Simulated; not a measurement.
# Y2B4Cu2, PBE: a self-consistent calculation at fixed positions

Program: an electronic-structure code (development build), plane waves with its own PAW datasets. The cell is a known structure type with other elements put in, then strained and with its atoms displaced. It was generated, and needn't be a real material.

## Input

Lengths are in Å, energies in eV and positions fractional. Keys for the starting density, mixing and convergence are left out.

```yaml
crystal:
  lattice:
    - [3.337654, 0.003105, 0.072047]
    - [0.003105, 3.46068, -0.037331]
    - [0.1831, -0.094874, 8.67238]
  atoms:
    - { symbol: "Y", position: [0.227633, 0.256668, 0.231511] }
    - { symbol: "Y", position: [0.758948, 0.768552, 0.763132] }
    - { symbol: B, position: [0.759991, 0.240285, 0.9966] }
    - { symbol: B, position: [0.247439, 0.739471, 0.00764] }
    - { symbol: B, position: [0.730358, 0.764639, 0.348274] }
    - { symbol: B, position: [0.248639, 0.223948, 0.662269] }
    - { symbol: Cu, position: [0.721004, 0.240087, 0.500179] }
    - { symbol: Cu, position: [0.242378, 0.750467, 0.500932] }
kpoints:
  mp_grid: { grid: [5, 5, 2], shift: [0.5, 0.0, 0.0] }
magnetization:
  spin_polarized: false
scf:
  occupations: { method: fermi_dirac }
  lower_state_search: "off"
hamiltonian:
  pseudopotentials: { kind: paw }
  xc: pbe
basis:
  ecutwfc: 420
```

## Result

- Free energy: -21566.4669 eV per cell, -2695.8084 eV per atom (its zero depends on the PAW datasets)
- Energy extrapolated to zero smearing: -21566.3605 eV per cell
- Valence electrons: 72
- k-points at the start of the run: 26
- Spin: not polarised

Electrons near each atom are the smooth valence density's integral over a sphere (radii in Å: Y 1.40, B 1.15, Cu 1.40). The spheres may overlap, only waves up to 11 Å⁻¹ are summed, and the values aren't ionic charges.

| Atom | Electrons |
|---|---|
| Y 1 | 9.18 |
| Y 2 | 9.21 |
| B 3 | 2.37 |
| B 4 | 2.36 |
| B 5 | 2.87 |
| B 6 | 2.86 |
| Cu 7 | 19.35 |
| Cu 8 | 19.36 |

Long-wave Fourier components of the smooth valence density, as its integral over the cell times exp(-iG·r), in electrons:

| h k l | d, Å | Re | Im |
|---|---|---|---|
| 0 0 1 | 8.665 | -32.2 | 0.19 |
| 0 0 2 | 4.332 | 20.8 | -0.74 |
| 0 1 0 | 3.460 | 1.92 | 0.01 |
| 1 0 0 | 3.335 | -0.90 | -0.20 |
| 0 1 -1 | 3.238 | 7.56 | -1.37 |
| 0 1 1 | 3.189 | -9.81 | 0.71 |
| 1 0 1 | 3.158 | -6.30 | -0.33 |
| 1 0 -1 | 3.069 | 10.7 | 0.27 |
| 0 0 3 | 2.888 | -26.4 | -0.25 |
| 0 1 -2 | 2.733 | 4.04 | 0.04 |
| 1 0 2 | 2.699 | -6.78 | -0.42 |
| 0 1 2 | 2.675 | -3.05 | 0.19 |
| 1 0 -2 | 2.590 | 1.30 | 0.07 |
| 1 1 0 | 2.404 | 17.4 | 3.86 |

This state isn't known to be the ground state.
